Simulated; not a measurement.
# Ni8BaAs4, a composed functional: a self-consistent calculation at fixed positions

Program: an electronic-structure code (development build), plane waves with its own PAW datasets. The cell is a known structure type with other elements put in, at an estimated volume. It was generated, and needn't be a real material.

## Input

Lengths are in Å, energies in eV and positions fractional. Keys for the starting density, mixing and convergence are left out.

```yaml
crystal:
  lattice:
    - [0.0, 0.0, 3.8746]
    - [5.103168, -5.103168, 1.9373]
    - [5.103168, 5.103168, -1.9373]
  atoms:
    - { symbol: Ni, position: [0.3712, 0.6467, 0.3891] }
    - { symbol: Ni, position: [0.0179, 0.6109, 0.6467] }
    - { symbol: Ni, position: [0.6288, 0.3533, 0.6109] }
    - { symbol: Ni, position: [0.9821, 0.3891, 0.3533] }
    - { symbol: Ni, position: [0.672, 0.543, 0.887] }
    - { symbol: Ni, position: [0.215, 0.113, 0.543] }
    - { symbol: Ni, position: [0.328, 0.457, 0.113] }
    - { symbol: Ni, position: [0.785, 0.887, 0.457] }
    - { symbol: Ba, position: [0.0, 0.0, 0.0] }
    - { symbol: As, position: [0.4289, 0.8131, 0.6709] }
    - { symbol: As, position: [0.242, 0.3291, 0.8131] }
    - { symbol: As, position: [0.5711, 0.1869, 0.3291] }
    - { symbol: As, position: [0.758, 0.6709, 0.1869] }
kpoints:
  mp_grid: { grid: [5, 3, 3], shift: [0.5, 0.5, 0.5] }
magnetization:
  spin_polarized: false
scf:
  occupations: { method: fermi_dirac }
  lower_state_search: "off"
hamiltonian:
  pseudopotentials: { kind: paw }
  xc: { exchange: slater, correlation: pbe }
basis:
  ecutwfc: 420
```

## Result

- Free energy: -70613.2821 eV per cell, -5431.7909 eV per atom (its zero depends on the PAW datasets)
- Energy extrapolated to zero smearing: -70613.1318 eV per cell
- Valence electrons: 214
- k-points at the start of the run: 23
- Spin: not polarised

Electrons near each atom are the smooth valence density's integral over a sphere (radii in Å: Ni 1.38, Ba 1.40, As 1.40). The spheres may overlap, only waves up to 11 Å⁻¹ are summed, and the values aren't ionic charges.

| Atom | Electrons |
|---|---|
| Ni 1 | 17.86 |
| Ni 2 | 17.86 |
| Ni 3 | 17.86 |
| Ni 4 | 17.86 |
| Ni 5 | 17.80 |
| Ni 6 | 17.80 |
| Ni 7 | 17.80 |
| Ni 8 | 17.80 |
| Ba 9 | 7.36 |
| As 10 | 14.32 |
| As 11 | 14.32 |
| As 12 | 14.32 |
| As 13 | 14.32 |

Long-wave Fourier components of the smooth valence density, as its integral over the cell times exp(-iG·r), in electrons:

| h k l | d, Å | Re | Im |
|---|---|---|---|
| 0 0 1 | 7.217 | -48.2 | 0.00 |
| 0 1 0 | 7.217 | -48.2 | 0.00 |
| 0 1 1 | 5.103 | -20.2 | 0.00 |
| 0 1 -1 | 5.103 | -20.2 | 0.00 |
| 1 0 0 | 3.622 | -12.9 | 0.00 |
| 1 0 -1 | 3.622 | -12.9 | 0.00 |
| 1 1 0 | 3.622 | -12.9 | 0.00 |
| 1 1 -1 | 3.622 | -12.9 | 0.00 |
| 0 0 2 | 3.608 | 3.57 | 0.00 |
| 0 2 0 | 3.608 | 3.57 | 0.00 |
| 0 1 -2 | 3.228 | 15.6 | 0.00 |
| 0 1 2 | 3.228 | 31.1 | 0.00 |
| 0 2 1 | 3.228 | 15.6 | 0.00 |
| 0 2 -1 | 3.228 | 31.1 | 0.00 |

This state isn't known to be the ground state.
